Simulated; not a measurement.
# CsZn4As3Ba2Cd2Sb2F2, r2SCAN: a self-consistent calculation at fixed positions

Program: an electronic-structure code (development build), plane waves with its own PAW datasets. The cell is a stack of two films. It was generated, and needn't be a real material.

## Input

Lengths are in Å, energies in eV and positions fractional. Keys for the starting density, mixing and convergence are left out.

```yaml
crystal:
  lattice:
    - [10.180331, -0.027111, 0.04325]
    - [-0.01169, 4.391046, 0.002168]
    - [0.039881, 0.004635, 9.386917]
  atoms:
    - { symbol: Cs, position: [0.715531, 0.515713, 0.331297] }
    - { symbol: Zn, position: [0.059035, 0.02505, 0.327152] }
    - { symbol: Zn, position: [0.061433, 0.541958, 0.117462] }
    - { symbol: Zn, position: [0.375252, 0.044593, 0.332196] }
    - { symbol: Zn, position: [0.378169, 0.51401, 0.109153] }
    - { symbol: As, position: [0.930361, 0.019603, 0.103302] }
    - { symbol: As, position: [0.487272, 0.026101, 0.121349] }
    - { symbol: As, position: [0.232762, 0.536223, 0.327508] }
    - { symbol: Ba, position: [0.812272, 0.057288, 0.855658] }
    - { symbol: Ba, position: [0.076093, 0.560528, 0.633244] }
    - { symbol: Cd, position: [0.445034, 0.056586, 0.613986] }
    - { symbol: Cd, position: [0.448601, 0.570686, 0.845736] }
    - { symbol: Sb, position: [0.247889, 0.085289, 0.866129] }
    - { symbol: Sb, position: [0.619216, 0.5623, 0.634191] }
    - { symbol: F, position: [0.941145, 0.049132, 0.615784] }
    - { symbol: F, position: [0.957961, 0.579977, 0.847023] }
kpoints:
  mp_grid: { grid: [2, 4, 2], shift: [0.5, 0.5, 0.0] }
magnetization:
  spin_polarized: false
scf:
  occupations: { method: fermi_dirac }
  lower_state_search: "off"
hamiltonian:
  pseudopotentials: { kind: paw }
  xc: r2scan
basis:
  ecutwfc: 500
```

## Result

- Free energy: -76672.0755 eV per cell, -4792.0047 eV per atom (its zero depends on the PAW datasets)
- Energy extrapolated to zero smearing: -76672.0132 eV per cell
- Valence electrons: 206
- k-points at the start of the run: 8
- Spin: not polarised

Electrons near each atom are the smooth valence density's integral over a sphere (radii in Å: Cs 1.40, Zn 1.40, As 1.40, Ba 1.40, Cd 1.40, Sb 1.40, F 0.96). The spheres may overlap, only waves up to 11 Å⁻¹ are summed, and the values aren't ionic charges.

| Atom | Electrons |
|---|---|
| Cs 1 | 6.72 |
| Zn 2 | 11.06 |
| Zn 3 | 11.07 |
| Zn 4 | 11.34 |
| Zn 5 | 11.34 |
| As 6 | 14.23 |
| As 7 | 14.17 |
| As 8 | 14.11 |
| Ba 9 | 7.45 |
| Ba 10 | 7.41 |
| Cd 11 | 18.74 |
| Cd 12 | 18.82 |
| Sb 13 | 13.07 |
| Sb 14 | 13.29 |
| F 15 | 6.71 |
| F 16 | 6.75 |

Long-wave Fourier components of the smooth valence density, as its integral over the cell times exp(-iG·r), in electrons:

| h k l | d, Å | Re | Im |
|---|---|---|---|
| 1 0 0 | 10.180 | -18.7 | -34.9 |
| 0 0 1 | 9.387 | 12.4 | -0.30 |
| 1 0 1 | 6.930 | -8.59 | -22.0 |
| 1 0 -1 | 6.872 | 22.0 | 14.1 |
| 2 0 0 | 5.090 | 43.8 | 28.8 |
| 0 0 2 | 4.693 | -24.0 | -14.2 |
| 2 0 1 | 4.490 | 5.65 | 29.7 |
| 2 0 -1 | 4.459 | 13.9 | 13.7 |
| 0 1 0 | 4.391 | 7.67 | -0.04 |
| 1 0 2 | 4.276 | 21.9 | 16.8 |
| 1 0 -2 | 4.248 | -18.1 | 2.26 |
| 1 -1 0 | 4.040 | 8.27 | 1.17 |
| 1 1 0 | 4.024 | 0.48 | 2.64 |
| 0 1 1 | 3.979 | -8.21 | -5.36 |

This state isn't known to be the ground state.
